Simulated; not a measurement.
# TbB2Co3, PBE +U: a self-consistent calculation at fixed positions

Program: an electronic-structure code (development build), plane waves with its own PAW datasets. The cell is a known structure type with other elements put in, at an estimated volume. It was generated, and needn't be a real material.

## Input

Lengths are in Å, energies in eV and positions fractional. Keys for the starting density, mixing and convergence are left out.

```yaml
crystal:
  lattice:
    - [2.53414215, 4.38925954, 0.0]
    - [-2.53414215, 4.38925954, 0.0]
    - [0.0, 0.0, 3.06574733]
  atoms:
    - { symbol: Tb, position: [0.0, 0.0, 0.0], spin: 6.0 }
    - { symbol: B, position: [0.3333, 0.3334, 0.0] }
    - { symbol: B, position: [0.6666, 0.6667, 0.0] }
    - { symbol: Co, position: [0.5, 0.5, 0.5], spin: -3.0 }
    - { symbol: Co, position: [0.5, 0.0, 0.5], spin: 3.0 }
    - { symbol: Co, position: [0.0, 0.5, 0.5], spin: -3.0 }
kpoints:
  mp_grid: { grid: [4, 4, 6], shift: [0.0, 0.0, 0.5] }
magnetization:
  spin_polarized: true
scf:
  occupations: { method: gaussian, width: 0.0223 }
hamiltonian:
  pseudopotentials: { kind: paw }
  xc: pbe
  hubbard:
    projectors: all-electron-ortho-atomic
    sites:
      - { species: Co, l: d, u_eff: 3.29 }
      - { species: Tb, l: f, u_eff: 4.11 }
basis:
  ecutwfc: 420
```

## Result

- Free energy: -25629.0633 eV per cell, -4271.5105 eV per atom (its zero depends on the PAW datasets)
- Energy extrapolated to zero smearing: -25629.0631 eV per cell
- Valence electrons: 76
- k-points at the start of the run: 48 (the crystal's symmetry wasn't imposed)
- Spin: collinear
- Total spin moment of the cell: about 5.0 μB

Electrons near each atom are the smooth valence density's integral over a sphere (radii in Å: Tb 1.40, B 1.15, Co 1.39). The spheres may overlap, only waves up to 11 Å⁻¹ are summed, and the values aren't ionic charges. The spin moments are the program's own, from other spheres that don't overlap.

| Atom | Electrons | Spin moment, μB |
|---|---|---|
| Tb 1 | 16.78 | 6.10 |
| B 2 | 2.91 | 0.02 |
| B 3 | 2.91 | 0.02 |
| Co 4 | 17.21 | -1.20 |
| Co 5 | 17.23 | 1.06 |
| Co 6 | 17.21 | -1.20 |

Long-wave Fourier components of the smooth valence density, as its integral over the cell times exp(-iG·r), in electrons:

| h k l | d, Å | Re | Im |
|---|---|---|---|
| 0 1 0 | 4.389 | -2.15 | 0.00 |
| 1 0 0 | 4.389 | -2.17 | 0.00 |
| 1 1 0 | 4.389 | -2.17 | 0.00 |
| 0 0 1 | 3.066 | -23.7 | 0.00 |
| 1 -1 0 | 2.534 | 0.28 | 0.00 |
| 1 2 0 | 2.534 | 0.28 | 0.00 |
| 2 1 0 | 2.534 | 0.34 | 0.00 |
| 0 1 1 | 2.513 | 20.2 | 0.00 |
| 0 1 -1 | 2.513 | 20.2 | 0.00 |
| 1 0 1 | 2.513 | 20.2 | 0.00 |
| 1 0 -1 | 2.513 | 20.2 | 0.00 |
| 1 1 1 | 2.513 | 20.2 | 0.00 |
| 1 1 -1 | 2.513 | 20.2 | 0.00 |
| 0 2 0 | 2.195 | 38.7 | 0.00 |

This state isn't known to be the ground state. An open f shell has many self-consistent states, and a run often ends in a higher one.
